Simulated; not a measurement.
# C2Cd2I2Se4, PBE: a self-consistent calculation at fixed positions

Program: an electronic-structure code (development build), plane waves with its own PAW datasets. The cell is a known structure type with other elements put in, then strained and with its atoms displaced. It was generated, and needn't be a real material.

## Input

Lengths are in Å, energies in eV and positions fractional. Keys for the starting density, mixing and convergence are left out.

```yaml
crystal:
  lattice:
    - [0.004383, 3.962901, -0.00771]
    - [6.435101, -1.974309, 0.095051]
    - [0.011467, 0.018909, -9.766455]
  atoms:
    - { symbol: C, position: [0.289369, 0.581537, 0.309083] }
    - { symbol: C, position: [0.713242, 0.430652, 0.687228] }
    - { symbol: Cd, position: [0.989302, 0.999416, 0.500781] }
    - { symbol: Cd, position: [0.998926, 0.00133, 0.006068] }
    - { symbol: I, position: [0.351557, 0.7257, 0.927529] }
    - { symbol: I, position: [0.632117, 0.276694, 0.078261] }
    - { symbol: Se, position: [0.9195, 0.845508, 0.254134] }
    - { symbol: Se, position: [0.084716, 0.156942, 0.740663] }
    - { symbol: Se, position: [0.373009, 0.72166, 0.557907] }
    - { symbol: Se, position: [0.637013, 0.284535, 0.440553] }
kpoints:
  mp_grid: { grid: [5, 3, 2], shift: [0.5, 0.5, 0.5] }
magnetization:
  spin_polarized: false
scf:
  occupations: { method: fermi_dirac }
  lower_state_search: "off"
hamiltonian:
  pseudopotentials: { kind: paw }
  xc: pbe
basis:
  ecutwfc: 420
```

## Result

- Free energy: -53902.2867 eV per cell, -5390.2287 eV per atom (its zero depends on the PAW datasets)
- Energy extrapolated to zero smearing: -53902.1572 eV per cell
- Valence electrons: 146
- k-points at the start of the run: 15
- Spin: not polarised

Electrons near each atom are the smooth valence density's integral over a sphere (radii in Å: C 1.06, Cd 1.40, I 1.40, Se 1.40). The spheres may overlap, only waves up to 11 Å⁻¹ are summed, and the values aren't ionic charges.

| Atom | Electrons |
|---|---|
| C 1 | 2.92 |
| C 2 | 2.92 |
| Cd 3 | 18.84 |
| Cd 4 | 18.89 |
| I 5 | 15.11 |
| I 6 | 15.11 |
| Se 7 | 14.79 |
| Se 8 | 14.77 |
| Se 9 | 14.73 |
| Se 10 | 14.70 |

Long-wave Fourier components of the smooth valence density, as its integral over the cell times exp(-iG·r), in electrons:

| h k l | d, Å | Re | Im |
|---|---|---|---|
| 0 0 1 | 9.766 | -4.15 | -1.34 |
| 0 1 0 | 6.437 | 35.6 | 0.17 |
| 0 1 -1 | 5.407 | -0.68 | 0.70 |
| 0 1 1 | 5.343 | 5.85 | -0.21 |
| 0 0 2 | 4.883 | 38.1 | -2.82 |
| 0 1 -2 | 3.915 | 21.4 | 2.53 |
| 0 1 2 | 3.866 | 8.15 | -0.98 |
| 1 0 0 | 3.790 | 18.8 | 0.59 |
| 1 -1 0 | 3.785 | 21.0 | 0.29 |
| 1 -1 1 | 3.538 | -21.6 | -2.06 |
| 1 0 -1 | 3.533 | -20.0 | -1.90 |
| 1 0 1 | 3.533 | 23.1 | -2.09 |
| 1 -1 -1 | 3.520 | 19.8 | -1.28 |
| 0 0 3 | 3.255 | 0.04 | -1.45 |

This state isn't known to be the ground state.
